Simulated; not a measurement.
# Tl3Br3Y4Re4, PBE: a self-consistent calculation at fixed positions

Program: an electronic-structure code (development build), plane waves with its own PAW datasets. The cell is a stack of two films. It was generated, and needn't be a real material.

## Input

Lengths are in Å, energies in eV and positions fractional. Keys for the starting density, mixing and convergence are left out.

```yaml
crystal:
  lattice:
    - [4.005838, 0.012386, -0.016934]
    - [0.012386, 3.815608, -0.022354]
    - [-0.100555, -0.132737, 23.235217]
  atoms:
    - { symbol: Tl, position: [0.006562, 0.423048, 0.125501] }
    - { symbol: Tl, position: [0.032632, 0.413323, 0.298832] }
    - { symbol: Tl, position: [0.989683, 0.440552, 0.477064] }
    - { symbol: Br, position: [0.507991, 0.89961, 0.049298] }
    - { symbol: Br, position: [0.494897, 0.90184, 0.216447] }
    - { symbol: Br, position: [0.536238, 0.894223, 0.394987] }
    - { symbol: "Y", position: [0.52389, 0.310383, 0.594481] }
    - { symbol: "Y", position: [0.978419, 0.801943, 0.70923] }
    - { symbol: "Y", position: [0.496016, 0.321766, 0.824602] }
    - { symbol: "Y", position: [0.946425, 0.830126, 0.941063] }
    - { symbol: Re, position: [0.991494, 0.84051, 0.594653] }
    - { symbol: Re, position: [0.482348, 0.337368, 0.708494] }
    - { symbol: Re, position: [0.994333, 0.836793, 0.826196] }
    - { symbol: Re, position: [0.478135, 0.350365, 0.939141] }
kpoints:
  mp_grid: { grid: [5, 5, 1], shift: [0.0, 0.5, 0.5] }
magnetization:
  spin_polarized: false
scf:
  occupations: { method: cold, width: 0.0868 }
  lower_state_search: "off"
hamiltonian:
  pseudopotentials: { kind: paw }
  xc: pbe
basis:
  ecutwfc: 420
```

## Result

- Free energy: -101539.9011 eV per cell, -7252.8501 eV per atom (its zero depends on the PAW datasets)
- Energy extrapolated to zero smearing: -101539.8985 eV per cell
- Valence electrons: 164
- k-points at the start of the run: 13
- Spin: not polarised

Electrons near each atom are the smooth valence density's integral over a sphere (radii in Å: Tl 1.40, Br 1.40, Y 1.40, Re 1.40). The spheres may overlap, only waves up to 11 Å⁻¹ are summed, and the values aren't ionic charges.

| Atom | Electrons |
|---|---|
| Tl 1 | 11.14 |
| Tl 2 | 11.12 |
| Tl 3 | 11.18 |
| Br 4 | 6.05 |
| Br 5 | 6.04 |
| Br 6 | 6.01 |
| Y 7 | 9.35 |
| Y 8 | 9.43 |
| Y 9 | 9.44 |
| Y 10 | 9.32 |
| Re 11 | 13.68 |
| Re 12 | 13.74 |
| Re 13 | 13.71 |
| Re 14 | 13.65 |

Long-wave Fourier components of the smooth valence density, as its integral over the cell times exp(-iG·r), in electrons:

| h k l | d, Å | Re | Im |
|---|---|---|---|
| 0 0 1 | 23.233 | 2.77 | 35.3 |
| 0 0 2 | 11.617 | -6.04 | 0.04 |
| 0 0 3 | 7.745 | 0.93 | 12.3 |
| 0 0 4 | 5.808 | -7.80 | 2.33 |
| 0 0 5 | 4.647 | -6.61 | 6.65 |
| 1 0 0 | 4.006 | 13.3 | 2.00 |
| 1 0 -1 | 3.953 | -8.09 | 6.15 |
| 1 0 1 | 3.942 | -13.2 | -8.59 |
| 0 0 6 | 3.872 | -7.94 | 20.5 |
| 0 1 0 | 3.815 | -13.5 | -3.85 |
| 1 0 -2 | 3.797 | 0.34 | 6.23 |
| 1 0 2 | 3.777 | 0.93 | 1.25 |
| 0 1 -1 | 3.772 | 6.12 | -6.71 |
| 0 1 1 | 3.758 | -0.59 | 6.83 |

This state isn't known to be the ground state.
